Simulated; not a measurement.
# CeTl, a composed functional: a self-consistent calculation at fixed positions

Program: an electronic-structure code (development build), plane waves with its own PAW datasets. The cell is a known structure type with other elements put in, at an estimated volume. It was generated, and needn't be a real material.

## Input

Lengths are in Å, energies in eV and positions fractional. Keys for the starting density, mixing and convergence are left out.

```yaml
crystal:
  lattice:
    - [4.034936, 0.0, 0.0]
    - [0.0, 4.034936, 0.0]
    - [0.0, 0.0, 4.034936]
  atoms:
    - { symbol: Ce, position: [0.0, 0.0, 0.0] }
    - { symbol: Tl, position: [0.5, 0.5, 0.5] }
kpoints:
  mp_grid: { grid: [3, 3, 3], shift: [0, 0, 0] }
magnetization:
  spin_polarized: false
scf:
  occupations: { method: fermi_dirac, width: 0.0237 }
hamiltonian:
  pseudopotentials: { kind: paw }
  xc: { preset: r2scan0, exx: 0.317 }
basis:
  ecutwfc: 500
```

## Result

The hybrid ran on the mesh above. Its free energy and density were then corrected to a 5×5×5 mesh, by adding the change that an r2SCAN run showed between the two meshes.

- Free energy: -18043.2235 eV per cell, -9021.6118 eV per atom (its zero depends on the PAW datasets)
- Valence electrons: 25
- Spin: not polarised

Electrons near each atom are the smooth valence density's integral over a sphere (radii in Å: Ce 1.40, Tl 1.40). The spheres may overlap, only waves up to 11 Å⁻¹ are summed, and the values aren't ionic charges.

| Atom | Electrons |
|---|---|
| Ce 1 | 9.12 |
| Tl 2 | 11.34 |

Long-wave Fourier components of the smooth valence density, as its integral over the cell times exp(-iG·r), in electrons:

| h k l | d, Å | Re | Im |
|---|---|---|---|
| 0 0 1 | 4.035 | -2.40 | 0.00 |
| 0 1 0 | 4.035 | -2.44 | 0.00 |
| 1 0 0 | 4.035 | -2.40 | 0.00 |
| 0 1 1 | 2.853 | 10.5 | 0.00 |
| 0 1 -1 | 2.853 | 10.5 | 0.00 |
| 1 0 1 | 2.853 | 10.6 | 0.00 |
| 1 0 -1 | 2.853 | 10.6 | 0.00 |
| 1 1 0 | 2.853 | 10.5 | 0.00 |
| 1 -1 0 | 2.853 | 10.5 | 0.00 |
| 1 1 1 | 2.330 | -2.21 | 0.00 |
| 1 1 -1 | 2.330 | -2.21 | 0.00 |
| 1 -1 1 | 2.330 | -2.21 | 0.00 |
| 1 -1 -1 | 2.330 | -2.21 | 0.00 |
| 0 0 2 | 2.018 | 5.46 | 0.00 |

This state isn't known to be the ground state.
